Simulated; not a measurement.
# LuAl8Fe4, PBE: a self-consistent calculation at fixed positions

Program: an electronic-structure code (development build), plane waves with its own PAW datasets. The cell is strained, with displaced atoms. It was generated, and needn't be a real material.

## Input

Lengths are in Å, energies in eV and positions fractional. Keys for the starting density, mixing and convergence are left out.

```yaml
crystal:
  lattice:
    - [-0.000825, 0.014892, 4.974993]
    - [4.294632, -4.268372, 2.473902]
    - [4.338733, 4.311647, -2.47533]
  atoms:
    - { symbol: Lu, position: [0.976085, 0.013899, 0.984113] }
    - { symbol: Al, position: [0.46678, 0.803238, 0.761916] }
    - { symbol: Al, position: [0.282432, 0.223764, 0.780689] }
    - { symbol: Al, position: [0.496143, 0.227127, 0.219313] }
    - { symbol: Al, position: [0.7208, 0.78415, 0.205136] }
    - { symbol: Al, position: [0.989056, 0.354788, 0.340326] }
    - { symbol: Al, position: [0.33692, 0.64113, 0.325662] }
    - { symbol: Al, position: [0.999375, 0.658955, 0.657935] }
    - { symbol: Al, position: [0.64497, 0.371181, 0.672472] }
    - { symbol: Fe, position: [0.49807, 0.992239, 0.509174] }
    - { symbol: Fe, position: [0.482443, 0.505268, 0.980493] }
    - { symbol: Fe, position: [0.007468, 0.00322, 0.486534] }
    - { symbol: Fe, position: [0.010973, 0.4874, 0.016384] }
kpoints:
  mp_grid: { grid: [4, 3, 3], shift: [0.5, 0.0, 0.0] }
magnetization:
  spin_polarized: false
scf:
  occupations: { method: fermi_dirac }
  lower_state_search: "off"
hamiltonian:
  pseudopotentials: { kind: paw }
  xc: pbe
basis:
  ecutwfc: 420
```

## Result

- Free energy: -36958.5676 eV per cell, -2842.9667 eV per atom (its zero depends on the PAW datasets)
- Energy extrapolated to zero smearing: -36958.3426 eV per cell
- Valence electrons: 113
- k-points at the start of the run: 18
- Spin: not polarised

Electrons near each atom are the smooth valence density's integral over a sphere (radii in Å: Lu 1.40, Al 1.40, Fe 1.40). The spheres may overlap, only waves up to 11 Å⁻¹ are summed, and the values aren't ionic charges.

| Atom | Electrons |
|---|---|
| Lu 1 | 22.96 |
| Al 2 | 2.64 |
| Al 3 | 2.59 |
| Al 4 | 2.55 |
| Al 5 | 2.46 |
| Al 6 | 2.36 |
| Al 7 | 2.39 |
| Al 8 | 2.35 |
| Al 9 | 2.37 |
| Fe 10 | 16.05 |
| Fe 11 | 16.16 |
| Fe 12 | 16.06 |
| Fe 13 | 16.17 |

Long-wave Fourier components of the smooth valence density, as its integral over the cell times exp(-iG·r), in electrons:

| h k l | d, Å | Re | Im |
|---|---|---|---|
| 0 0 1 | 6.122 | 19.6 | 2.20 |
| 0 1 0 | 6.060 | 19.0 | -2.12 |
| 1 0 0 | 4.317 | 18.1 | -0.50 |
| 0 1 1 | 4.316 | -31.8 | -1.28 |
| 1 0 -1 | 4.311 | 18.2 | 4.62 |
| 1 1 0 | 4.310 | 18.3 | 0.64 |
| 0 1 -1 | 4.297 | -31.6 | -4.57 |
| 1 1 -1 | 4.295 | 18.2 | 0.86 |
| 0 0 2 | 3.061 | 59.4 | 4.24 |
| 1 1 1 | 3.060 | 16.9 | 6.18 |
| 1 0 1 | 3.059 | 16.9 | -1.47 |
| 1 0 -2 | 3.053 | 17.1 | -1.65 |
| 1 -1 -1 | 3.045 | 16.8 | 4.76 |
| 1 -1 0 | 3.044 | 16.6 | 7.47 |

This state isn't known to be the ground state.
